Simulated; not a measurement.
# Pd3Sc, PBEsol: a self-consistent calculation at fixed positions

Program: an electronic-structure code (development build), plane waves with its own PAW datasets. The cell is a known structure type with other elements put in, at an estimated volume. It was generated, and needn't be a real material.

## Input

Lengths are in Å, energies in eV and positions fractional. Keys for the starting density, mixing and convergence are left out.

```yaml
crystal:
  lattice:
    - [4.046763, 0.0, 0.0]
    - [0.0, 4.046763, 0.0]
    - [0.0, 0.0, 4.046763]
  atoms:
    - { symbol: Pd, position: [0.0, 0.5, 0.5] }
    - { symbol: Pd, position: [0.5, 0.0, 0.5] }
    - { symbol: Pd, position: [0.5, 0.5, 0.0] }
    - { symbol: Sc, position: [0.0, 0.0, 0.0] }
kpoints:
  mp_grid: { grid: [5, 5, 5], shift: [0.5, 0.5, 0.5] }
magnetization:
  spin_polarized: false
scf:
  occupations: { method: fermi_dirac }
  lower_state_search: "off"
hamiltonian:
  pseudopotentials: { kind: paw }
  xc: pbesol
basis:
  ecutwfc: 420
```

## Result

- Free energy: -22834.6002 eV per cell, -5708.6500 eV per atom (its zero depends on the PAW datasets)
- Energy extrapolated to zero smearing: -22834.5515 eV per cell
- Valence electrons: 65
- k-points at the start of the run: 10
- Spin: not polarised

Electrons near each atom are the smooth valence density's integral over a sphere (radii in Å: Pd 1.40, Sc 1.40). The spheres may overlap, only waves up to 11 Å⁻¹ are summed, and the values aren't ionic charges.

| Atom | Electrons |
|---|---|
| Pd 1 | 17.32 |
| Pd 2 | 17.32 |
| Pd 3 | 17.32 |
| Sc 4 | 9.60 |

Long-wave Fourier components of the smooth valence density, as its integral over the cell times exp(-iG·r), in electrons:

| h k l | d, Å | Re | Im |
|---|---|---|---|
| 0 0 1 | 4.047 | -6.28 | 0.00 |
| 0 1 0 | 4.047 | -6.28 | 0.00 |
| 1 0 0 | 4.047 | -6.28 | 0.00 |
| 0 1 1 | 2.861 | -5.17 | 0.00 |
| 0 1 -1 | 2.861 | -5.17 | 0.00 |
| 1 0 1 | 2.861 | -5.17 | 0.00 |
| 1 0 -1 | 2.861 | -5.17 | 0.00 |
| 1 1 0 | 2.861 | -5.17 | 0.00 |
| 1 -1 0 | 2.861 | -5.17 | 0.00 |
| 1 1 1 | 2.336 | 32.1 | 0.00 |
| 1 1 -1 | 2.336 | 32.1 | 0.00 |
| 1 -1 1 | 2.336 | 32.1 | 0.00 |
| 1 -1 -1 | 2.336 | 32.1 | 0.00 |
| 0 0 2 | 2.023 | 26.6 | 0.00 |

This state isn't known to be the ground state.
